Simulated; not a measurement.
# Sb4N10, r2SCAN: a self-consistent calculation at fixed positions

Program: an electronic-structure code (development build), plane waves with its own PAW datasets. The cell is a known structure type with other elements put in, at an estimated volume. It was generated, and needn't be a real material.

## Input

Lengths are in Å, energies in eV and positions fractional. Keys for the starting density, mixing and convergence are left out.

```yaml
crystal:
  lattice:
    - [0.0, 4.897111, 0.0]
    - [6.475205, -2.448555, 0.0]
    - [1.335471, 0.0, -5.392372]
  atoms:
    - { symbol: Sb, position: [0.37874, 0.27568, 0.72023] }
    - { symbol: Sb, position: [0.10306, 0.72432, 0.77977] }
    - { symbol: Sb, position: [0.62126, 0.72432, 0.27977] }
    - { symbol: Sb, position: [0.89694, 0.27568, 0.22023] }
    - { symbol: "N", position: [0.377, 0.5942, 0.6248] }
    - { symbol: "N", position: [0.7828, 0.4058, 0.8752] }
    - { symbol: "N", position: [0.623, 0.4058, 0.3752] }
    - { symbol: "N", position: [0.2172, 0.5942, 0.1248] }
    - { symbol: "N", position: [0.8118, 0.7942, 0.949] }
    - { symbol: "N", position: [0.0176, 0.2058, 0.551] }
    - { symbol: "N", position: [0.1882, 0.2058, 0.051] }
    - { symbol: "N", position: [0.9824, 0.7942, 0.449] }
    - { symbol: "N", position: [0.4194, 0.0, 0.75] }
    - { symbol: "N", position: [0.5806, 0.0, 0.25] }
kpoints:
  mp_grid: { grid: [4, 3, 4], shift: [0.0, 0.5, 0.5] }
magnetization:
  spin_polarized: false
scf:
  occupations: { method: cold, width: 0.032 }
  lower_state_search: "off"
hamiltonian:
  pseudopotentials: { kind: paw }
  xc: r2scan
basis:
  ecutwfc: 500
```

## Result

- Free energy: -29817.6581 eV per cell, -2129.8327 eV per atom (its zero depends on the PAW datasets)
- Energy extrapolated to zero smearing: -29817.6579 eV per cell
- Valence electrons: 110
- k-points at the start of the run: 24
- Spin: not polarised

Electrons near each atom are the smooth valence density's integral over a sphere (radii in Å: Sb 1.40, N 1.02). The spheres may overlap, only waves up to 11 Å⁻¹ are summed, and the values aren't ionic charges.

| Atom | Electrons |
|---|---|
| Sb 1 | 13.93 |
| Sb 2 | 13.93 |
| Sb 3 | 13.93 |
| Sb 4 | 13.93 |
| N 5 | 4.80 |
| N 6 | 4.80 |
| N 7 | 4.80 |
| N 8 | 4.80 |
| N 9 | 4.82 |
| N 10 | 4.82 |
| N 11 | 4.82 |
| N 12 | 4.82 |
| N 13 | 4.80 |
| N 14 | 4.80 |

Long-wave Fourier components of the smooth valence density, as its integral over the cell times exp(-iG·r), in electrons:

| h k l | d, Å | Re | Im |
|---|---|---|---|
| 0 1 0 | 6.285 | -9.16 | 0.00 |
| 1 0 0 | 4.563 | 1.56 | 0.00 |
| 1 -1 0 | 4.563 | 1.56 | 0.00 |
| 1 0 1 | 3.644 | 31.7 | 0.00 |
| 1 -1 -1 | 3.644 | -31.7 | 0.00 |
| 1 0 -1 | 3.342 | -18.2 | 0.00 |
| 1 -1 1 | 3.342 | 18.2 | 0.00 |
| 1 -2 0 | 3.184 | -2.77 | 0.00 |
| 1 1 0 | 3.184 | -2.77 | 0.00 |
| 0 2 0 | 3.143 | -33.9 | 0.00 |
| 1 1 1 | 2.991 | -27.4 | 0.00 |
| 1 -2 -1 | 2.991 | 27.4 | 0.00 |
| 0 1 2 | 2.727 | -10.7 | 0.00 |
| 0 0 2 | 2.696 | -26.2 | 0.00 |

This state isn't known to be the ground state.
